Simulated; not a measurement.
# MnPt, PBE: a self-consistent calculation at fixed positions

Program: an electronic-structure code (development build), plane waves with its own PAW datasets. The cell is a known structure type with other elements put in, at an estimated volume. It was generated, and needn't be a real material.

## Input

Lengths are in Å, energies in eV and positions fractional. Keys for the starting density, mixing and convergence are left out.

```yaml
crystal:
  lattice:
    - [0.0, 2.419974, 2.419974]
    - [2.419974, 0.0, 2.419974]
    - [2.419974, 2.419974, 0.0]
  atoms:
    - { symbol: Mn, position: [0.0, 0.0, 0.0] }
    - { symbol: Pt, position: [0.25, 0.25, 0.25] }
kpoints:
  mp_grid: { grid: [6, 6, 6], shift: [0.0, 0.0, 0.0] }
magnetization:
  spin_polarized: false
scf:
  occupations: { method: gaussian, width: 0.0666 }
  lower_state_search: "off"
hamiltonian:
  pseudopotentials: { kind: paw }
  xc: pbe
basis:
  ecutwfc: 420
```

## Result

- Free energy: -16418.0608 eV per cell, -8209.0304 eV per atom (its zero depends on the PAW datasets)
- Energy extrapolated to zero smearing: -16418.0597 eV per cell
- Valence electrons: 33
- k-points at the start of the run: 16
- Spin: not polarised

Electrons near each atom are the smooth valence density's integral over a sphere (radii in Å: Mn 1.40, Pt 1.40). The spheres may overlap, only waves up to 11 Å⁻¹ are summed, and the values aren't ionic charges.

| Atom | Electrons |
|---|---|
| Mn 1 | 16.80 |
| Pt 2 | 18.03 |

Long-wave Fourier components of the smooth valence density, as its integral over the cell times exp(-iG·r), in electrons:

| h k l | d, Å | Re | Im |
|---|---|---|---|
| 0 0 1 | 2.794 | 9.99 | -10.1 |
| 0 1 0 | 2.794 | 9.99 | -10.1 |
| 1 0 0 | 2.794 | 9.99 | -10.1 |
| 1 1 1 | 2.794 | 9.99 | 10.1 |
| 0 1 1 | 2.420 | 0.47 | 0.00 |
| 1 0 1 | 2.420 | 0.47 | 0.00 |
| 1 1 0 | 2.420 | 0.47 | 0.00 |
| 0 1 -1 | 1.711 | 10.9 | 0.00 |
| 1 0 -1 | 1.711 | 10.9 | 0.00 |
| 1 1 2 | 1.711 | 10.9 | 0.00 |
| 1 2 1 | 1.711 | 10.9 | 0.00 |
| 1 -1 0 | 1.711 | 10.9 | 0.00 |
| 2 1 1 | 1.711 | 10.9 | 0.00 |
| 0 1 2 | 1.459 | 4.91 | 3.02 |

This state isn't known to be the ground state.
